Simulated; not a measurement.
# EuGa3, PBE: a self-consistent calculation at fixed positions

Program: an electronic-structure code (development build), plane waves with its own PAW datasets. The cell is a known structure type with other elements put in, then strained and with its atoms displaced. It was generated, and needn't be a real material.

## Input

Lengths are in Å, energies in eV and positions fractional. Keys for the starting density, mixing and convergence are left out.

```yaml
crystal:
  lattice:
    - [4.208233, -0.050794, -0.017529]
    - [-0.050794, 4.399484, -0.005063]
    - [-0.017529, -0.005063, 4.155623]
  atoms:
    - { symbol: Eu, position: [0.891896, 0.977856, 0.994698] }
    - { symbol: Ga, position: [0.008944, 0.50901, 0.492716] }
    - { symbol: Ga, position: [0.484946, 0.018157, 0.543317] }
    - { symbol: Ga, position: [0.508152, 0.526768, 0.947284] }
kpoints:
  mp_grid: { grid: [4, 4, 4], shift: [0.5, 0.0, 0.5] }
magnetization:
  spin_polarized: false
scf:
  occupations: { method: fermi_dirac }
  lower_state_search: "off"
hamiltonian:
  pseudopotentials: { kind: paw }
  xc: pbe
basis:
  ecutwfc: 420
```

## Result

- Free energy: -20109.8445 eV per cell, -5027.4611 eV per atom (its zero depends on the PAW datasets)
- Energy extrapolated to zero smearing: -20109.4802 eV per cell
- Valence electrons: 56
- k-points at the start of the run: 32
- Spin: not polarised

Electrons near each atom are the smooth valence density's integral over a sphere (radii in Å: Eu 1.40, Ga 1.40). The spheres may overlap, only waves up to 11 Å⁻¹ are summed, and the values aren't ionic charges.

| Atom | Electrons |
|---|---|
| Eu 1 | 15.07 |
| Ga 2 | 11.98 |
| Ga 3 | 12.14 |
| Ga 4 | 12.12 |

Long-wave Fourier components of the smooth valence density, as its integral over the cell times exp(-iG·r), in electrons:

| h k l | d, Å | Re | Im |
|---|---|---|---|
| 0 1 0 | 4.399 | 1.93 | 2.98 |
| 1 0 0 | 4.207 | -0.97 | 6.79 |
| 0 0 1 | 4.155 | 1.56 | 6.20 |
| 1 -1 0 | 3.077 | -0.67 | 4.23 |
| 0 1 -1 | 3.025 | 1.63 | 3.01 |
| 0 1 1 | 3.017 | 1.13 | 3.58 |
| 1 1 0 | 3.005 | -2.78 | 6.25 |
| 1 0 -1 | 2.969 | -1.37 | 13.3 |
| 1 0 1 | 2.944 | -1.76 | 2.18 |
| 1 -1 -1 | 2.478 | 30.0 | 5.44 |
| 1 -1 1 | 2.468 | 29.8 | 7.53 |
| 1 1 -1 | 2.444 | 27.9 | 1.97 |
| 1 1 1 | 2.426 | 28.4 | 3.72 |
| 0 2 0 | 2.199 | 28.1 | -3.13 |

This state isn't known to be the ground state.
